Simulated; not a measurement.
# Te4K4Na4, PBE: a self-consistent calculation at fixed positions

Program: an electronic-structure code (development build), plane waves with its own PAW datasets. The cell is strained, with displaced atoms. It was generated, and needn't be a real material.

## Input

Lengths are in Å, energies in eV and positions fractional. Keys for the starting density, mixing and convergence are left out.

```yaml
crystal:
  lattice:
    - [8.242129, -0.034103, -0.010008]
    - [-0.020548, 4.992685, -0.01548]
    - [-0.010882, -0.027936, 9.01364]
  atoms:
    - { symbol: Te, position: [0.292943, 0.244883, 0.890764] }
    - { symbol: Te, position: [0.213497, 0.743026, 0.387492] }
    - { symbol: Te, position: [0.788822, 0.245445, 0.607782] }
    - { symbol: Te, position: [0.71166, 0.740392, 0.104853] }
    - { symbol: K, position: [0.006691, 0.242236, 0.185142] }
    - { symbol: K, position: [0.481047, 0.749769, 0.67765] }
    - { symbol: K, position: [0.5087, 0.264026, 0.30983] }
    - { symbol: K, position: [0.987014, 0.71789, 0.811185] }
    - { symbol: Na, position: [0.146113, 0.250908, 0.572861] }
    - { symbol: Na, position: [0.35252, 0.762042, 0.06952] }
    - { symbol: Na, position: [0.648428, 0.255249, 0.925794] }
    - { symbol: Na, position: [0.848122, 0.745045, 0.429749] }
kpoints:
  mp_grid: { grid: [3, 4, 2], shift: [0.0, 0.5, 0.5] }
magnetization:
  spin_polarized: false
scf:
  occupations: { method: fermi_dirac, width: 0.014 }
  lower_state_search: "off"
hamiltonian:
  pseudopotentials: { kind: paw }
  xc: pbe
basis:
  ecutwfc: 420
```

## Result

- Free energy: -40028.2997 eV per cell, -3335.6916 eV per atom (its zero depends on the PAW datasets)
- Energy extrapolated to zero smearing: -40028.2997 eV per cell
- Valence electrons: 136
- k-points at the start of the run: 12
- Spin: not polarised

Electrons near each atom are the smooth valence density's integral over a sphere (radii in Å: Te 1.40, K 1.40, Na 1.40). The spheres may overlap, only waves up to 11 Å⁻¹ are summed, and the values aren't ionic charges.

| Atom | Electrons |
|---|---|
| Te 1 | 14.22 |
| Te 2 | 14.21 |
| Te 3 | 14.22 |
| Te 4 | 14.22 |
| K 5 | 7.84 |
| K 6 | 7.85 |
| K 7 | 7.85 |
| K 8 | 7.85 |
| Na 9 | 8.33 |
| Na 10 | 8.34 |
| Na 11 | 8.34 |
| Na 12 | 8.32 |

Long-wave Fourier components of the smooth valence density, as the integral over the cell of the density times exp(-iG·r), in electrons:

| h k l | d, Å | Re | Im |
|---|---|---|---|
| 0 0 1 | 9.014 | 0.08 | 0.14 |
| 1 0 0 | 8.242 | -0.60 | 0.07 |
| 1 0 -1 | 6.090 | -16.1 | 0.07 |
| 1 0 1 | 6.075 | -16.4 | 0.29 |
| 0 1 0 | 4.992 | -2.20 | -0.15 |
| 0 0 2 | 4.507 | 10.8 | -0.50 |
| 0 1 -1 | 4.379 | -20.1 | -0.23 |
| 0 1 1 | 4.356 | 20.6 | -0.16 |
| 1 -1 0 | 4.286 | -1.10 | -0.98 |
| 1 1 0 | 4.255 | -0.34 | -1.39 |
| 2 0 0 | 4.121 | -25.7 | 2.08 |
| 1 0 -2 | 3.958 | -25.2 | 1.75 |
| 1 0 2 | 3.950 | 23.8 | 0.83 |
| 1 -1 1 | 3.877 | 13.9 | -4.11 |

This state isn't known to be the ground state.
